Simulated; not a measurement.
# Mg2B5N3Ca3, r2SCAN: a self-consistent calculation at fixed positions

Program: an electronic-structure code (development build), plane waves with its own PAW datasets. The cell is a stack of two films. It was generated, and needn't be a real material.

## Input

Lengths are in Å, energies in eV and positions fractional. Keys for the starting density, mixing and convergence are left out.

```yaml
crystal:
  lattice:
    - [3.294659, 0.014118, -0.057618]
    - [-0.015038, -3.452935, -0.010152]
    - [-0.250287, 0.041399, 14.076926]
  atoms:
    - { symbol: Mg, position: [0.955653, 0.901879, 0.025216] }
    - { symbol: Mg, position: [0.456758, 0.896807, 0.197991] }
    - { symbol: B, position: [0.400897, 0.400122, 0.089049] }
    - { symbol: B, position: [0.940027, 0.391803, 0.264637] }
    - { symbol: B, position: [0.891672, 0.377959, 0.133142] }
    - { symbol: B, position: [0.431733, 0.409177, 0.306797] }
    - { symbol: "N", position: [0.70628, 0.153747, 0.660575] }
    - { symbol: "N", position: [0.772979, 0.127784, 0.877327] }
    - { symbol: Ca, position: [0.236061, 0.602156, 0.632024] }
    - { symbol: Ca, position: [0.301692, 0.655013, 0.891798] }
    - { symbol: "N", position: [0.243258, 0.631258, 0.449422] }
    - { symbol: Ca, position: [0.70723, 0.090133, 0.463257] }
    - { symbol: B, position: [0.753599, 0.090851, 0.752183] }
kpoints:
  mp_grid: { grid: [6, 5, 2], shift: [0.0, 0.0, 0.5] }
magnetization:
  spin_polarized: false
scf:
  occupations: { method: fermi_dirac }
  lower_state_search: "off"
hamiltonian:
  pseudopotentials: { kind: paw }
  xc: r2scan
basis:
  ecutwfc: 500
```

## Result

- Free energy: -11256.6073 eV per cell, -865.8929 eV per atom (its zero depends on the PAW datasets)
- Energy extrapolated to zero smearing: -11256.5468 eV per cell
- Valence electrons: 80
- k-points at the start of the run: 30
- Spin: not polarised

Electrons near each atom are the smooth valence density's integral over a sphere (radii in Å: Mg 1.40, B 1.15, N 1.02, Ca 1.40). The spheres may overlap, only waves up to 11 Å⁻¹ are summed, and the values aren't ionic charges.

| Atom | Electrons |
|---|---|
| Mg 1 | 9.34 |
| Mg 2 | 9.41 |
| B 3 | 3.06 |
| B 4 | 3.03 |
| B 5 | 3.20 |
| B 6 | 2.85 |
| N 7 | 5.21 |
| N 8 | 4.84 |
| Ca 9 | 8.70 |
| Ca 10 | 8.82 |
| N 11 | 4.70 |
| Ca 12 | 8.76 |
| B 13 | 3.60 |

Long-wave Fourier components of the smooth valence density, as its integral over the cell times exp(-iG·r), in electrons:

| h k l | d, Å | Re | Im |
|---|---|---|---|
| 0 0 1 | 14.070 | 3.75 | -0.24 |
| 0 0 2 | 7.035 | 6.12 | -4.01 |
| 0 0 3 | 4.690 | -3.65 | 4.91 |
| 0 0 4 | 3.518 | -4.69 | 15.4 |
| 0 1 0 | 3.453 | 7.05 | 6.37 |
| 0 1 -1 | 3.358 | 4.07 | 9.89 |
| 0 1 1 | 3.349 | 6.57 | 2.42 |
| 1 0 0 | 3.293 | -3.42 | -0.96 |
| 1 0 -1 | 3.232 | 5.27 | -4.67 |
| 1 0 1 | 3.182 | 4.98 | 3.75 |
| 0 1 -2 | 3.107 | 1.53 | 4.88 |
| 0 1 2 | 3.092 | 4.06 | 2.37 |
| 1 0 -2 | 3.024 | 10.9 | 1.55 |
| 1 0 2 | 2.943 | 8.27 | 1.63 |

This state isn't known to be the ground state.
